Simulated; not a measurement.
# Ag2InPr, r2SCAN: a self-consistent calculation at fixed positions

Program: an electronic-structure code (development build), plane waves with its own PAW datasets. The cell is a known structure type with other elements put in, at an estimated volume. It was generated, and needn't be a real material.

## Input

Lengths are in Å, energies in eV and positions fractional. Keys for the starting density, mixing and convergence are left out.

```yaml
crystal:
  lattice:
    - [0.0, 3.5713268, 3.5713268]
    - [3.5713268, 0.0, 3.5713268]
    - [3.5713268, 3.5713268, 0.0]
  atoms:
    - { symbol: Ag, position: [0.25, 0.25, 0.25] }
    - { symbol: Ag, position: [0.75, 0.75, 0.75] }
    - { symbol: In, position: [0.0, 0.0, 0.0] }
    - { symbol: Pr, position: [0.5, 0.5, 0.5] }
kpoints:
  mp_grid: { grid: [5, 5, 5], shift: [0.0, 0.0, 0.0] }
magnetization:
  spin_polarized: false
scf:
  occupations: { method: fermi_dirac }
  lower_state_search: standard
hamiltonian:
  pseudopotentials: { kind: paw }
  xc: r2scan
basis:
  ecutwfc: 500
```

## Result

- Free energy: -27768.4446 eV per cell, -6942.1111 eV per atom (its zero depends on the PAW datasets)
- Energy extrapolated to zero smearing: -27768.2622 eV per cell
- Valence electrons: 64
- k-points at the start of the run: 63 (the crystal's symmetry wasn't imposed)
- Spin: not polarised

Electrons near each atom are the smooth valence density's integral over a sphere (radii in Å: Ag 1.40, In 1.40, Pr 1.40). The spheres may overlap, only waves up to 11 Å⁻¹ are summed, and the values aren't ionic charges.

| Atom | Electrons |
|---|---|
| Ag 1 | 18.11 |
| Ag 2 | 18.11 |
| In 3 | 11.44 |
| Pr 4 | 10.39 |

Long-wave Fourier components of the smooth valence density, as its integral over the cell times exp(-iG·r), in electrons:

| h k l | d, Å | Re | Im |
|---|---|---|---|
| 0 0 1 | 4.124 | 1.58 | 0.00 |
| 0 1 0 | 4.124 | 1.58 | 0.00 |
| 1 0 0 | 4.124 | 1.58 | 0.00 |
| 1 1 1 | 4.124 | 1.58 | 0.00 |
| 0 1 1 | 3.571 | -12.7 | 0.00 |
| 1 0 1 | 3.571 | -12.7 | 0.00 |
| 1 1 0 | 3.571 | -12.7 | 0.00 |
| 0 1 -1 | 2.525 | 32.4 | 0.00 |
| 1 0 -1 | 2.525 | 32.4 | 0.00 |
| 1 1 2 | 2.525 | 32.4 | 0.00 |
| 1 -1 0 | 2.525 | 32.4 | 0.00 |
| 1 2 1 | 2.525 | 32.4 | 0.00 |
| 2 1 1 | 2.525 | 32.4 | 0.00 |
| 0 1 2 | 2.154 | 2.25 | 0.00 |

This state isn't known to be the ground state.
